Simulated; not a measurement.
# O2, revPBE0: a self-consistent calculation at fixed positions

Program: an electronic-structure code (development build), plane waves with its own PAW datasets. The cell matches entry 9017506 of the Crystallography Open Database, at 0.984 times its volume per atom.

## Input

Lengths are in Å, energies in eV and positions fractional. Keys for the starting density, mixing and convergence are left out.

```yaml
crystal:
  lattice:
    - [2.810602, 0.0, 0.0]
    - [-1.405301, 2.434055, 0.0]
    - [0.0, -1.6227, 3.368218]
  atoms:
    - { symbol: O, position: [0.05788, 0.11576, 0.17364] }
    - { symbol: O, position: [0.94212, 0.88424, 0.82636] }
kpoints:
  mp_grid: { grid: [5, 5, 3], shift: [0, 0, 0] }
magnetization:
  spin_polarized: false
scf:
  occupations: { method: fermi_dirac }
hamiltonian:
  pseudopotentials: { kind: paw }
  xc: revpbe0
basis:
  ecutwfc: 420
```

## Result

The hybrid ran on the mesh above. Its free energy and density were then corrected to a 7×8×5 mesh, by adding the change that a revPBE run showed between the two meshes.

- Free energy: -1129.7881 eV per cell, -564.8941 eV per atom (its zero depends on the PAW datasets)
- Valence electrons: 12
- k-points at the start of the run: 24
- Spin: not polarised

Electrons near each atom are the smooth valence density's integral over a sphere (radii in Å: O 0.95). The spheres may overlap, only waves up to 11 Å⁻¹ are summed, and the values aren't ionic charges.

| Atom | Electrons |
|---|---|
| O 1 | 6.04 |
| O 2 | 6.04 |

Long-wave Fourier components of the smooth valence density, as its integral over the cell times exp(-iG·r), in electrons:

| h k l | d, Å | Re | Im |
|---|---|---|---|
| 0 0 1 | 3.368 | 3.97 | 0.00 |
| 1 0 0 | 2.366 | 6.48 | 0.00 |
| 1 -1 0 | 2.366 | 6.48 | 0.00 |
| 0 1 -1 | 2.366 | 6.46 | 0.00 |
| 1 0 -1 | 2.193 | 4.77 | 0.00 |
| 1 -1 1 | 2.193 | 4.77 | 0.00 |
| 0 1 0 | 2.193 | 4.75 | 0.00 |
| 0 1 -2 | 1.753 | 0.45 | 0.00 |
| 1 0 1 | 1.753 | 0.44 | 0.00 |
| 1 -1 -1 | 1.753 | 0.44 | 0.00 |
| 0 0 2 | 1.684 | -2.87 | 0.00 |
| 0 1 1 | 1.555 | -1.06 | 0.00 |
| 1 0 -2 | 1.555 | -1.08 | 0.00 |
| 1 -1 2 | 1.555 | -1.08 | 0.00 |

A later search on this cell and these settings reached a state 199 meV per atom lower, so the state above isn't the ground state.
